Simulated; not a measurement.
# Ta4S8Al, r2SCAN: a self-consistent calculation at fixed positions

Program: an electronic-structure code (development build), plane waves with its own PAW datasets. The cell is a known structure type with other elements put in, then strained and with its atoms displaced. It was generated, and needn't be a real material.

## Input

Lengths are in Å, energies in eV and positions fractional. Keys for the starting density, mixing and convergence are left out.

```yaml
crystal:
  lattice:
    - [6.624569, 0.057485, 0.122656]
    - [3.324731, 6.109185, -0.188192]
    - [3.39191, 1.805162, 5.71799]
  atoms:
    - { symbol: Ta, position: [0.402949, 0.406334, 0.393809] }
    - { symbol: S, position: [0.637877, 0.638169, 0.61967] }
    - { symbol: S, position: [0.640142, 0.637282, 0.097731] }
    - { symbol: S, position: [0.081415, 0.655173, 0.65506] }
    - { symbol: S, position: [0.635839, 0.111255, 0.638352] }
    - { symbol: Al, position: [0.998372, 0.985739, 0.009924] }
    - { symbol: S, position: [0.138185, 0.146642, 0.597392] }
    - { symbol: S, position: [0.601817, 0.146174, 0.144042] }
    - { symbol: S, position: [0.155958, 0.599734, 0.138231] }
    - { symbol: S, position: [0.134977, 0.136553, 0.134269] }
    - { symbol: Ta, position: [0.404737, 0.395361, 0.812841] }
    - { symbol: Ta, position: [0.824295, 0.401201, 0.399508] }
    - { symbol: Ta, position: [0.409709, 0.810479, 0.397923] }
kpoints:
  mp_grid: { grid: [4, 3, 3], shift: [0.0, 0.5, 0.0] }
magnetization:
  spin_polarized: false
scf:
  occupations: { method: fermi_dirac }
  lower_state_search: "off"
hamiltonian:
  pseudopotentials: { kind: paw }
  xc: r2scan
basis:
  ecutwfc: 500
```

## Result

- Free energy: -47578.1774 eV per cell, -3659.8598 eV per atom (its zero depends on the PAW datasets)
- Energy extrapolated to zero smearing: -47578.1091 eV per cell
- Valence electrons: 103
- k-points at the start of the run: 19
- Spin: not polarised

Electrons near each atom are the smooth valence density's integral over a sphere (radii in Å: Ta 1.40, S 1.32, Al 1.40). The spheres may overlap, only waves up to 11 Å⁻¹ are summed, and the values aren't ionic charges.

| Atom | Electrons |
|---|---|
| Ta 1 | 11.59 |
| S 2 | 5.92 |
| S 3 | 5.69 |
| S 4 | 5.57 |
| S 5 | 5.72 |
| Al 6 | 2.45 |
| S 7 | 5.56 |
| S 8 | 5.65 |
| S 9 | 5.63 |
| S 10 | 5.56 |
| Ta 11 | 11.59 |
| Ta 12 | 11.71 |
| Ta 13 | 11.59 |

Long-wave Fourier components of the smooth valence density, as its integral over the cell times exp(-iG·r), in electrons:

| h k l | d, Å | Re | Im |
|---|---|---|---|
| 0 1 0 | 5.876 | -20.3 | -8.81 |
| 0 0 1 | 5.722 | -19.5 | -9.46 |
| 1 1 1 | 5.511 | -18.0 | 10.9 |
| 1 0 0 | 5.369 | -19.3 | -7.59 |
| 1 0 1 | 4.955 | 7.76 | -0.66 |
| 1 1 0 | 4.859 | 8.17 | -0.56 |
| 0 1 1 | 4.766 | 8.26 | 0.25 |
| 0 1 -1 | 3.652 | 3.45 | -0.82 |
| 1 2 1 | 3.470 | 3.01 | -1.28 |
| 1 1 2 | 3.439 | 2.64 | -3.71 |
| 1 -1 0 | 3.431 | 3.63 | 0.03 |
| 1 0 -1 | 3.338 | 3.22 | -1.52 |
| 2 1 1 | 3.311 | 2.42 | -1.09 |
| 1 -1 1 | 3.065 | 8.12 | 8.14 |

This state isn't known to be the ground state.
